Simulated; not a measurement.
# Ta2C, PBE: a self-consistent calculation at fixed positions

Program: an electronic-structure code (development build), plane waves with its own PAW datasets. The cell matches entry 8101059 of the Crystallography Open Database, at 0.979 times its volume per atom.

## Input

Lengths are in Å, energies in eV and positions fractional. Keys for the starting density, mixing and convergence are left out.

```yaml
crystal:
  lattice:
    - [3.084391, 0.0, 0.0]
    - [-1.542196, 2.671163, 0.0]
    - [0.0, 0.0, 4.912146]
  atoms:
    - { symbol: Ta, position: [0.3333, 0.6667, 0.25201] }
    - { symbol: Ta, position: [0.6667, 0.3333, 0.74799] }
    - { symbol: C, position: [0.0, 0.0, 0.0] }
kpoints:
  mp_grid: { grid: [7, 7, 4], shift: [0.0, 0.0, 0.0] }
magnetization:
  spin_polarized: false
scf:
  occupations: { method: fermi_dirac }
  lower_state_search: "off"
hamiltonian:
  pseudopotentials: { kind: paw }
  xc: pbe
basis:
  ecutwfc: 420
```

## Result

- Free energy: -20117.2519 eV per cell, -6705.7506 eV per atom (its zero depends on the PAW datasets)
- Energy extrapolated to zero smearing: -20117.2382 eV per cell
- Valence electrons: 30
- k-points at the start of the run: 60
- Spin: not polarised

Electrons near each atom are the smooth valence density's integral over a sphere (radii in Å: Ta 1.40, C 1.06). The spheres may overlap, only waves up to 11 Å⁻¹ are summed, and the values aren't ionic charges.

| Atom | Electrons |
|---|---|
| Ta 1 | 11.50 |
| Ta 2 | 11.50 |
| C 3 | 4.21 |

Long-wave Fourier components of the smooth valence density, as its integral over the cell times exp(-iG·r), in electrons:

| h k l | d, Å | Re | Im |
|---|---|---|---|
| 0 0 1 | 4.912 | 2.98 | 0.00 |
| 0 1 0 | 2.671 | -3.56 | 0.00 |
| 1 0 0 | 2.671 | -3.56 | 0.00 |
| 1 -1 0 | 2.671 | -3.56 | 0.00 |
| 0 0 2 | 2.456 | -8.02 | 0.00 |
| 0 1 1 | 2.347 | 9.76 | 0.00 |
| 0 1 -1 | 2.347 | -6.19 | 0.00 |
| 1 0 1 | 2.347 | -6.19 | 0.00 |
| 1 0 -1 | 2.347 | 9.76 | 0.00 |
| 1 -1 1 | 2.347 | 9.75 | 0.00 |
| 1 -1 -1 | 2.347 | -6.19 | 0.00 |
| 0 1 2 | 1.808 | 3.67 | 0.00 |
| 0 1 -2 | 1.808 | 3.72 | 0.00 |
| 1 0 2 | 1.808 | 3.72 | 0.00 |

This state isn't known to be the ground state.
